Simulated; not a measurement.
# Ta4O18Sr2Ba5, a composed functional: a self-consistent calculation at fixed positions

Program: an electronic-structure code (development build), plane waves with its own PAW datasets. The cell is a crystal's, with a point defect. It was generated, and needn't be a real material.

## Input

Lengths are in Å, energies in eV and positions fractional. Keys for the starting density, mixing and convergence are left out.

```yaml
crystal:
  lattice:
    - [9.01791, 5.173835, -0.115487]
    - [-3.068686, 5.282463, -0.048428]
    - [-0.042095, -0.09451, 7.266167]
  atoms:
    - { symbol: Ta, position: [0.172833, 0.503545, 0.160122] }
    - { symbol: Ta, position: [0.670518, 0.010187, 0.164682] }
    - { symbol: Ta, position: [0.331963, 0.003035, 0.820913] }
    - { symbol: Ta, position: [0.834119, 0.500355, 0.825317] }
    - { symbol: O, position: [0.084816, 0.751898, 0.330249] }
    - { symbol: O, position: [0.579355, 0.244711, 0.332428] }
    - { symbol: O, position: [0.083933, 0.246508, 0.335817] }
    - { symbol: O, position: [0.5794, 0.745144, 0.328417] }
    - { symbol: O, position: [0.333154, 0.499246, 0.335297] }
    - { symbol: O, position: [0.831986, 0.001979, 0.331592] }
    - { symbol: O, position: [0.420314, 0.747216, 0.662484] }
    - { symbol: O, position: [0.916923, 0.243106, 0.66104] }
    - { symbol: O, position: [0.165178, 0.998636, 0.668505] }
    - { symbol: O, position: [0.670041, 0.499233, 0.670902] }
    - { symbol: O, position: [0.417477, 0.245516, 0.662625] }
    - { symbol: O, position: [0.914388, 0.743133, 0.668101] }
    - { symbol: Sr, position: [0.997519, 0.005265, 0.505671] }
    - { symbol: Sr, position: [0.503887, 0.505857, 0.508204] }
    - { symbol: Ba, position: [0.999219, 0.998588, 0.002958] }
    - { symbol: O, position: [0.249107, 0.754356, 0.998927] }
    - { symbol: O, position: [0.752844, 0.249512, 0.995726] }
    - { symbol: O, position: [0.00011, 0.501555, 0.998519] }
    - { symbol: O, position: [0.495918, 0.990012, 0.000473] }
    - { symbol: O, position: [0.246972, 0.246053, 0.995987] }
    - { symbol: O, position: [0.746264, 0.750197, 0.997018] }
    - { symbol: Ba, position: [0.162698, 0.50199, 0.669783] }
    - { symbol: Ba, position: [0.665576, 0.998882, 0.663824] }
    - { symbol: Ba, position: [0.328176, 0.001639, 0.33815] }
    - { symbol: Ba, position: [0.833786, 0.499054, 0.334841] }
kpoints:
  mp_grid: { grid: [2, 3, 3], shift: [0.0, 0.0, 0.5] }
magnetization:
  spin_polarized: false
scf:
  occupations: { method: fermi_dirac }
  lower_state_search: "off"
hamiltonian:
  pseudopotentials: { kind: paw }
  xc:
    exchange: { pbe: { weight: 1.0, kappa: 0.537, mu: 0.2143 } }
    correlation: lyp
total_charge: 1
basis:
  ecutwfc: 420
```

## Result

- Free energy: -86561.4453 eV per cell, -2984.8774 eV per atom (its zero depends on the PAW datasets)
- Energy extrapolated to zero smearing: -86561.1143 eV per cell
- Valence electrons: 229
- k-points at the start of the run: 10
- Spin: not polarised

Electrons near each atom are the smooth valence density's integral over a sphere (radii in Å: Ta 1.40, O 0.95, Sr 1.40, Ba 1.40). The spheres may overlap, only waves up to 11 Å⁻¹ are summed, and the values aren't ionic charges.

| Atom | Electrons |
|---|---|
| Ta 1 | 11.06 |
| Ta 2 | 11.06 |
| Ta 3 | 11.11 |
| Ta 4 | 11.17 |
| O 5 | 5.61 |
| O 6 | 5.57 |
| O 7 | 5.60 |
| O 8 | 5.53 |
| O 9 | 5.59 |
| O 10 | 5.67 |
| O 11 | 5.61 |
| O 12 | 5.67 |
| O 13 | 5.69 |
| O 14 | 5.66 |
| O 15 | 5.60 |
| O 16 | 5.66 |
| Sr 17 | 8.99 |
| Sr 18 | 8.93 |
| Ba 19 | 7.33 |
| O 20 | 5.63 |
| O 21 | 5.64 |
| O 22 | 5.68 |
| O 23 | 5.58 |
| O 24 | 5.64 |
| O 25 | 5.61 |
| Ba 26 | 7.32 |
| Ba 27 | 7.32 |
| Ba 28 | 7.32 |
| Ba 29 | 7.32 |

Long-wave Fourier components of the smooth valence density, as its integral over the cell times exp(-iG·r), in electrons:

| h k l | d, Å | Re | Im |
|---|---|---|---|
| 1 0 0 | 10.395 | 9.16 | 0.01 |
| 0 0 1 | 7.264 | -3.88 | 1.98 |
| 0 1 0 | 6.108 | 7.77 | -0.15 |
| 1 0 -1 | 6.019 | 7.85 | -0.52 |
| 1 0 1 | 5.892 | 7.06 | 0.05 |
| 1 -1 0 | 5.279 | -11.0 | 0.09 |
| 1 1 0 | 5.253 | -9.90 | -1.15 |
| 2 0 0 | 5.197 | -11.7 | 0.22 |
| 0 1 -1 | 4.713 | 5.65 | 1.32 |
| 0 1 1 | 4.638 | 4.97 | 0.11 |
| 1 1 -1 | 4.309 | -51.8 | 3.33 |
| 1 -1 1 | 4.276 | -0.22 | 0.95 |
| 2 0 -1 | 4.273 | -2.23 | -1.99 |
| 1 -1 -1 | 4.265 | -51.7 | 0.63 |

This state isn't known to be the ground state.
